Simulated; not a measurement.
# Y2CoH6, HSE06: a self-consistent calculation at fixed positions

Program: an electronic-structure code (development build), plane waves with its own PAW datasets. The cell is a known structure type with other elements put in, then strained and with its atoms displaced. It was generated, and needn't be a real material.

## Input

Lengths are in Å, energies in eV and positions fractional. Keys for the starting density, mixing and convergence are left out.

```yaml
crystal:
  lattice:
    - [5.285003, -0.029046, -0.035819]
    - [-2.667656, 4.625278, 0.008695]
    - [-0.026674, -0.007923, 3.914106]
  atoms:
    - { symbol: "Y", position: [0.312366, 0.674964, 0.201467] }
    - { symbol: "Y", position: [0.658088, 0.322617, 0.719868] }
    - { symbol: Co, position: [0.991257, 0.986966, 0.9851] }
    - { symbol: H, position: [0.814724, 0.176142, 0.243882] }
    - { symbol: H, position: [0.856526, 0.654778, 0.224073] }
    - { symbol: H, position: [0.330477, 0.189706, 0.2181] }
    - { symbol: H, position: [0.197402, 0.840475, 0.688392] }
    - { symbol: H, position: [0.677183, 0.844812, 0.798563] }
    - { symbol: H, position: [0.179906, 0.345193, 0.763806] }
kpoints:
  mp_grid: { grid: [2, 2, 3], shift: [0, 0, 0] }
magnetization:
  spin_polarized: false
scf:
  occupations: { method: fermi_dirac }
hamiltonian:
  pseudopotentials: { kind: paw }
  xc: hse06
basis:
  ecutwfc: 420
```

## Result

The hybrid ran on the mesh above. Its free energy and density were then corrected to a 4×4×5 mesh, by adding the change that a PBE run showed between the two meshes.

- Free energy: -12923.6244 eV per cell, -1435.9583 eV per atom (its zero depends on the PAW datasets)
- Valence electrons: 45
- k-points at the start of the run: 8
- Spin: not polarised

Electrons near each atom are the smooth valence density's integral over a sphere (radii in Å: Y 1.40, Co 1.39, H 0.66). The spheres may overlap, only waves up to 11 Å⁻¹ are summed, and the values aren't ionic charges.

| Atom | Electrons |
|---|---|
| Y 1 | 8.75 |
| Y 2 | 8.72 |
| Co 3 | 16.79 |
| H 4 | 0.62 |
| H 5 | 0.65 |
| H 6 | 0.65 |
| H 7 | 0.62 |
| H 8 | 0.68 |
| H 9 | 0.64 |

Long-wave Fourier components of the smooth valence density, as its integral over the cell times exp(-iG·r), in electrons:

| h k l | d, Å | Re | Im |
|---|---|---|---|
| 0 1 0 | 4.611 | 8.82 | 1.07 |
| 1 -1 0 | 4.607 | 6.66 | -1.16 |
| 1 0 0 | 4.563 | 8.64 | 0.04 |
| 0 0 1 | 3.914 | 15.2 | 1.46 |
| 1 -1 -1 | 2.997 | 5.69 | 0.03 |
| 1 0 -1 | 2.991 | 19.9 | -1.26 |
| 0 1 -1 | 2.990 | 4.59 | 1.80 |
| 0 1 1 | 2.978 | 19.6 | 4.50 |
| 1 -1 1 | 2.968 | 19.1 | 3.80 |
| 1 0 1 | 2.951 | 4.78 | -1.03 |
| 1 -2 0 | 2.670 | 19.4 | -0.29 |
| 1 1 0 | 2.644 | 19.3 | 2.76 |
| 2 -1 0 | 2.642 | 19.2 | 1.58 |
| 0 2 0 | 2.305 | 4.62 | 1.93 |

A later search on this cell and these settings reached a state 26 meV per atom lower, so the state above isn't the ground state.
